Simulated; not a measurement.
# O6W2, B3LYP: a self-consistent calculation at fixed positions

Program: an electronic-structure code (development build), plane waves with its own PAW datasets. The cell is strained, with displaced atoms. It was generated, and needn't be a real material.

## Input

Lengths are in Å, energies in eV and positions fractional. Keys for the starting density, mixing and convergence are left out.

```yaml
crystal:
  lattice:
    - [5.71736283, -0.01645163, 0.041502]
    - [-0.01645163, 5.81695517, -0.01406853]
    - [0.02796419, -0.00947943, 3.94873507]
  atoms:
    - { symbol: O, position: [0.25416082, 0.25178488, 0.48836343] }
    - { symbol: O, position: [0.7385501, 0.73775553, 0.51447211] }
    - { symbol: W, position: [0.25626281, 0.24440958, 0.93329611] }
    - { symbol: W, position: [0.75642748, 0.75979188, 0.07825109] }
    - { symbol: O, position: [0.99654306, 0.99773235, 0.00358285] }
    - { symbol: O, position: [0.51721639, 0.00689147, 0.96805578] }
    - { symbol: O, position: [0.49063085, 0.49197015, 0.02948262] }
    - { symbol: O, position: [0.02263008, 0.4954077, 0.01346999] }
kpoints:
  mp_grid: { grid: [2, 2, 4], shift: [0, 0, 0] }
magnetization:
  spin_polarized: false
scf:
  occupations: { method: gaussian, width: 0.0248 }
hamiltonian:
  pseudopotentials: { kind: paw }
  xc: b3lyp
basis:
  ecutwfc: 420
```

## Result

The hybrid ran on the mesh above. Its free energy and density were then corrected to a 3×3×5 mesh, by adding the change that a BLYP run showed between the two meshes.

- Free energy: -24211.6708 eV per cell, -3026.4588 eV per atom (its zero depends on the PAW datasets)
- Valence electrons: 64
- k-points at the start of the run: 12
- Spin: not polarised

Electrons near each atom are the smooth valence density's integral over a sphere (radii in Å: O 0.95, W 1.40). The spheres may overlap, only waves up to 11 Å⁻¹ are summed, and the values aren't ionic charges.

| Atom | Electrons |
|---|---|
| O 1 | 5.80 |
| O 2 | 5.81 |
| W 3 | 12.76 |
| W 4 | 12.67 |
| O 5 | 5.69 |
| O 6 | 5.66 |
| O 7 | 5.63 |
| O 8 | 5.63 |

Long-wave Fourier components of the smooth valence density, as its integral over the cell times exp(-iG·r), in electrons:

| h k l | d, Å | Re | Im |
|---|---|---|---|
| 0 1 0 | 5.817 | 0.50 | -0.69 |
| 1 0 0 | 5.717 | -0.57 | -0.45 |
| 1 -1 0 | 4.089 | 28.5 | 0.76 |
| 1 1 0 | 4.066 | -28.2 | 2.57 |
| 0 0 1 | 3.948 | 26.1 | -0.96 |
| 0 1 -1 | 3.274 | -4.94 | -2.68 |
| 1 0 1 | 3.271 | 6.42 | -1.41 |
| 0 1 1 | 3.260 | 7.06 | 1.23 |
| 1 0 -1 | 3.227 | -5.16 | 0.31 |
| 0 2 0 | 2.908 | -4.55 | 0.32 |
| 1 -1 1 | 2.860 | 3.54 | -0.90 |
| 2 0 0 | 2.858 | -4.72 | -0.76 |
| 1 1 1 | 2.842 | -2.72 | 1.85 |
| 1 1 -1 | 2.823 | -3.41 | 3.89 |

This state isn't known to be the ground state.
